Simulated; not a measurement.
# Tl2Au2P2Se6, LDA with spin-orbit coupling: a self-consistent calculation at fixed positions

Program: an electronic-structure code (development build), plane waves with its own PAW datasets. The cell is strained, with displaced atoms. It was generated, and needn't be a real material.

## Input

Lengths are in Å, energies in eV and positions fractional. Keys for the starting density, mixing and convergence are left out.

```yaml
crystal:
  lattice:
    - [6.348991, 3.713611, 0.085264]
    - [6.312195, -3.650775, -0.1046]
    - [-2.010319, -3.882703, -7.153327]
  atoms:
    - { symbol: Tl, position: [0.033173, 0.327101, 0.782014] }
    - { symbol: Tl, position: [0.950564, 0.721849, 0.227509] }
    - { symbol: Au, position: [0.126223, 0.848195, 0.955767] }
    - { symbol: Au, position: [0.772676, 0.284828, 0.987684] }
    - { symbol: P, position: [0.40973, 0.030018, 0.356286] }
    - { symbol: P, position: [0.598484, 0.985988, 0.671096] }
    - { symbol: Se, position: [0.415412, 0.244534, 0.196533] }
    - { symbol: Se, position: [0.539997, 0.789214, 0.79443] }
    - { symbol: Se, position: [0.015586, 0.772477, 0.682178] }
    - { symbol: Se, position: [0.510457, 0.665097, 0.319201] }
    - { symbol: Se, position: [0.983215, 0.190572, 0.342615] }
    - { symbol: Se, position: [0.483891, 0.313411, 0.645145] }
kpoints:
  mp_grid: { grid: [4, 3, 3], shift: [0.0, 0.5, 0.0] }
magnetization:
  noncollinear: true
  spin_orbit: true
scf:
  occupations: { method: gaussian, width: 0.0421 }
hamiltonian:
  pseudopotentials: { kind: paw_fr }
  xc: lda
total_charge: -1
basis:
  ecutwfc: 420
```

## Result

- Free energy: -81906.3270 eV per cell, -6825.5272 eV per atom (its zero depends on the PAW datasets)
- Energy extrapolated to zero smearing: -81906.3253 eV per cell
- Valence electrons: 171
- k-points at the start of the run: 19
- Spin: spinor wavefunctions, with every site's spin moment under 0.01 μB

Electrons near each atom are the smooth valence density's integral over a sphere (radii in Å: Tl 1.40, Au 1.40, P 1.39, Se 1.40). The spheres may overlap, only waves up to 11 Å⁻¹ are summed, and the values aren't ionic charges.

| Atom | Electrons |
|---|---|
| Tl 1 | 11.19 |
| Tl 2 | 11.15 |
| Au 3 | 17.93 |
| Au 4 | 17.78 |
| P 5 | 4.82 |
| P 6 | 5.24 |
| Se 7 | 15.16 |
| Se 8 | 15.16 |
| Se 9 | 15.12 |
| Se 10 | 14.86 |
| Se 11 | 14.85 |
| Se 12 | 15.22 |

Long-wave Fourier components of the smooth valence density, as its integral over the cell times exp(-iG·r), in electrons:

| h k l | d, Å | Re | Im |
|---|---|---|---|
| 0 0 1 | 7.054 | 12.6 | 5.93 |
| 1 0 -1 | 6.180 | 15.7 | -0.41 |
| 1 1 0 | 6.095 | 19.5 | 0.05 |
| 0 1 0 | 5.976 | 4.98 | -2.44 |
| 0 1 1 | 5.568 | -8.53 | 2.46 |
| 1 1 -1 | 5.388 | 25.2 | -4.31 |
| 1 0 0 | 5.384 | 2.26 | 1.67 |
| 1 0 -2 | 4.150 | 15.5 | -4.97 |
| 1 1 1 | 4.097 | 7.49 | -4.71 |
| 0 1 -1 | 3.954 | 16.7 | -1.88 |
| 1 -1 -1 | 3.678 | -22.5 | 2.06 |
| 2 1 -1 | 3.678 | 15.4 | 6.80 |
| 1 2 0 | 3.643 | 0.17 | 0.43 |
| 0 1 2 | 3.611 | -4.92 | -5.82 |

This state isn't known to be the ground state.
